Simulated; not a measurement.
# O4K2F2Se2, HSE06: a self-consistent calculation at fixed positions

Program: an electronic-structure code (development build), plane waves with its own PAW datasets. The cell is a known structure type with other elements put in, at an estimated volume. It was generated, and needn't be a real material.

## Input

Lengths are in Å, energies in eV and positions fractional. Keys for the starting density, mixing and convergence are left out.

```yaml
crystal:
  lattice:
    - [7.135883, 0.0, 0.0]
    - [0.0, 5.804439, 0.0]
    - [-1.453939, 0.0, 4.547573]
  atoms:
    - { symbol: O, position: [0.6891, 0.0363, 0.3323] }
    - { symbol: O, position: [0.3109, 0.5363, 0.6677] }
    - { symbol: O, position: [0.3109, 0.9637, 0.6677] }
    - { symbol: O, position: [0.6891, 0.4637, 0.3323] }
    - { symbol: K, position: [0.2894, 0.25, 0.1517] }
    - { symbol: K, position: [0.7106, 0.75, 0.8483] }
    - { symbol: F, position: [0.8814, 0.25, 0.7818] }
    - { symbol: F, position: [0.1186, 0.75, 0.2182] }
    - { symbol: Se, position: [0.8278, 0.25, 0.4245] }
    - { symbol: Se, position: [0.1722, 0.75, 0.5755] }
kpoints:
  mp_grid: { grid: [2, 2, 3], shift: [0, 0, 0] }
magnetization:
  spin_polarized: false
scf:
  occupations: { method: fermi_dirac, width: 0.1226 }
hamiltonian:
  pseudopotentials: { kind: paw }
  xc: hse06
basis:
  ecutwfc: 420
```

## Result

The hybrid ran on the mesh above. Its free energy and density were then corrected to a 3×3×4 mesh, by adding the change that a PBE run showed between the two meshes.

- Free energy: -17901.1805 eV per cell, -1790.1181 eV per atom (its zero depends on the PAW datasets)
- Valence electrons: 88
- k-points at the start of the run: 8
- Spin: not polarised

Electrons near each atom are the smooth valence density's integral over a sphere (radii in Å: O 0.95, K 1.40, F 0.96, Se 1.40). The spheres may overlap, only waves up to 11 Å⁻¹ are summed, and the values aren't ionic charges.

| Atom | Electrons |
|---|---|
| O 1 | 5.93 |
| O 2 | 5.93 |
| O 3 | 5.93 |
| O 4 | 5.93 |
| K 5 | 7.81 |
| K 6 | 7.81 |
| F 7 | 6.90 |
| F 8 | 6.90 |
| Se 9 | 18.31 |
| Se 10 | 18.31 |

Long-wave Fourier components of the smooth valence density, as its integral over the cell times exp(-iG·r), in electrons:

| h k l | d, Å | Re | Im |
|---|---|---|---|
| 1 0 0 | 6.797 | 10.8 | 0.00 |
| 0 0 1 | 4.548 | -23.6 | 0.00 |
| 1 0 -1 | 4.459 | -16.0 | 0.00 |
| 1 1 0 | 4.414 | 22.6 | 0.00 |
| 1 -1 0 | 4.414 | -22.6 | 0.00 |
| 0 1 1 | 3.580 | -12.7 | 0.00 |
| 0 1 -1 | 3.580 | 12.7 | 0.00 |
| 1 1 -1 | 3.536 | -32.1 | 0.00 |
| 1 -1 -1 | 3.536 | 32.1 | 0.00 |
| 2 0 0 | 3.398 | -35.4 | 0.00 |
| 1 0 1 | 3.339 | 2.58 | 0.00 |
| 2 0 -1 | 3.235 | 22.0 | 0.00 |
| 2 1 0 | 2.933 | 30.0 | 0.00 |
| 2 -1 0 | 2.933 | -30.0 | 0.00 |

This state isn't known to be the ground state.
